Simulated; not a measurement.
# BaTiO3, HSE06: a self-consistent calculation at fixed positions

Program: an electronic-structure code (development build), plane waves with its own PAW datasets. The cell matches entry 9016152 of the Crystallography Open Database, at 0.976 times its volume per atom.

## Input

Lengths are in Å, energies in eV and positions fractional. Keys for the starting density, mixing and convergence are left out.

```yaml
crystal:
  lattice:
    - [3.9713557, 0.0, 0.0]
    - [0.01129657, 3.97133586, 0.0]
    - [0.01129657, 0.01126682, 3.97132595]
  atoms:
    - { symbol: Ba, position: [0.0, 0.0, 0.0] }
    - { symbol: Ti, position: [0.4845, 0.4845, 0.4845], spin: 1.0 }
    - { symbol: O, position: [0.5086, 0.5086, 0.0175] }
    - { symbol: O, position: [0.0175, 0.5086, 0.5086] }
    - { symbol: O, position: [0.5086, 0.0175, 0.5086] }
kpoints:
  mp_grid: { grid: [3, 3, 3], shift: [0, 0, 0] }
magnetization:
  spin_polarized: true
scf:
  occupations: { method: fermi_dirac, width: 0.0777 }
hamiltonian:
  pseudopotentials: { kind: paw }
  xc: hse06
basis:
  ecutwfc: 420
```

## Result

The hybrid ran on the mesh above. Its free energy and density were then corrected to a 5×5×5 mesh, by adding the change that a PBE run showed between the two meshes.

- Free energy: -10163.4901 eV per cell, -2032.6980 eV per atom (its zero depends on the PAW datasets)
- Valence electrons: 40
- k-points at the start of the run: 6
- Spin: collinear, with every site's spin moment under 0.01 μB

Electrons near each atom are the smooth valence density's integral over a sphere (radii in Å: Ba 1.40, Ti 1.40, O 0.95). The spheres may overlap, only waves up to 11 Å⁻¹ are summed, and the values aren't ionic charges.

| Atom | Electrons |
|---|---|
| Ba 1 | 7.44 |
| Ti 2 | 12.00 |
| O 3 | 5.78 |
| O 4 | 5.78 |
| O 5 | 5.78 |

Long-wave Fourier components of the smooth valence density, as its integral over the cell times exp(-iG·r), in electrons:

| h k l | d, Å | Re | Im |
|---|---|---|---|
| 0 1 0 | 3.971 | -8.47 | -0.86 |
| 1 0 0 | 3.971 | -8.47 | -0.86 |
| 0 0 1 | 3.971 | -8.47 | -0.86 |
| 0 1 1 | 2.812 | 5.36 | 2.31 |
| 1 0 1 | 2.812 | 5.36 | 2.31 |
| 1 1 0 | 2.812 | 5.36 | 2.31 |
| 0 1 -1 | 2.804 | 5.38 | 0.00 |
| 1 0 -1 | 2.804 | 5.38 | 0.00 |
| 1 -1 0 | 2.804 | 5.38 | 0.00 |
| 1 1 1 | 2.299 | 7.07 | -4.04 |
| 1 1 -1 | 2.291 | 7.04 | -1.35 |
| 1 -1 1 | 2.291 | 7.04 | -1.35 |
| 1 -1 -1 | 2.291 | 7.04 | 1.35 |
| 0 2 0 | 1.986 | 14.4 | -0.44 |

This state isn't known to be the ground state. A hybrid can settle in a wrong state on a partly filled d or f shell, so these values are doubtful.
